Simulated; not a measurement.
# Mg4S4, PBE: a self-consistent calculation at fixed positions

Program: an electronic-structure code (development build), plane waves with its own PAW datasets. The cell is a known structure type with other elements put in, at an estimated volume. It was generated, and needn't be a real material.

## Input

Lengths are in Å, energies in eV and positions fractional. Keys for the starting density, mixing and convergence are left out.

```yaml
crystal:
  lattice:
    - [-3.557434, 3.557434, 3.10693]
    - [3.557434, -3.557434, 3.10693]
    - [3.557434, 3.557434, -3.10693]
  atoms:
    - { symbol: Mg, position: [0.75, 0.25, 0.5] }
    - { symbol: Mg, position: [0.25, 0.75, 0.5] }
    - { symbol: Mg, position: [0.25, 0.25, 0.0] }
    - { symbol: Mg, position: [0.75, 0.75, 0.0] }
    - { symbol: S, position: [0.679, 0.179, 0.858] }
    - { symbol: S, position: [0.179, 0.321, 0.5] }
    - { symbol: S, position: [0.321, 0.821, 0.142] }
    - { symbol: S, position: [0.821, 0.679, 0.5] }
kpoints:
  mp_grid: { grid: [4, 4, 4], shift: [0.0, 0.0, 0.0] }
magnetization:
  spin_polarized: false
scf:
  occupations: { method: methfessel_paxton, width: 0.016 }
  lower_state_search: "off"
hamiltonian:
  pseudopotentials: { kind: paw }
  xc: pbe
basis:
  ecutwfc: 420
```

## Result

- Free energy: -11311.2272 eV per cell, -1413.9034 eV per atom (its zero depends on the PAW datasets)
- Energy extrapolated to zero smearing: -11311.2272 eV per cell
- Valence electrons: 64
- k-points at the start of the run: 13
- Spin: not polarised

Electrons near each atom are the smooth valence density's integral over a sphere (radii in Å: Mg 1.40, S 1.32). The spheres may overlap, only waves up to 11 Å⁻¹ are summed, and the values aren't ionic charges.

| Atom | Electrons |
|---|---|
| Mg 1 | 9.35 |
| Mg 2 | 9.35 |
| Mg 3 | 8.57 |
| Mg 4 | 8.57 |
| S 5 | 5.37 |
| S 6 | 5.37 |
| S 7 | 5.37 |
| S 8 | 5.37 |

Long-wave Fourier components of the smooth valence density, as its integral over the cell times exp(-iG·r), in electrons:

| h k l | d, Å | Re | Im |
|---|---|---|---|
| 0 0 1 | 5.031 | -3.77 | 0.00 |
| 1 -1 0 | 5.031 | -3.77 | 0.00 |
| 1 -1 1 | 3.557 | 21.5 | 0.00 |
| 1 -1 -1 | 3.557 | 21.5 | 0.00 |
| 1 1 -1 | 3.107 | -17.1 | 0.00 |
| 0 1 1 | 2.832 | 6.82 | 0.00 |
| 0 1 -2 | 2.832 | -6.82 | 0.00 |
| 1 0 -2 | 2.832 | 6.82 | 0.00 |
| 1 -2 0 | 2.832 | -6.82 | 0.00 |
| 1 -2 1 | 2.832 | 6.82 | 0.00 |
| 2 -1 0 | 2.832 | 6.82 | 0.00 |
| 2 -1 -1 | 2.832 | -6.82 | 0.00 |
| 1 0 1 | 2.832 | -6.82 | 0.00 |
| 0 2 -1 | 2.643 | -1.45 | 0.00 |

This state isn't known to be the ground state.
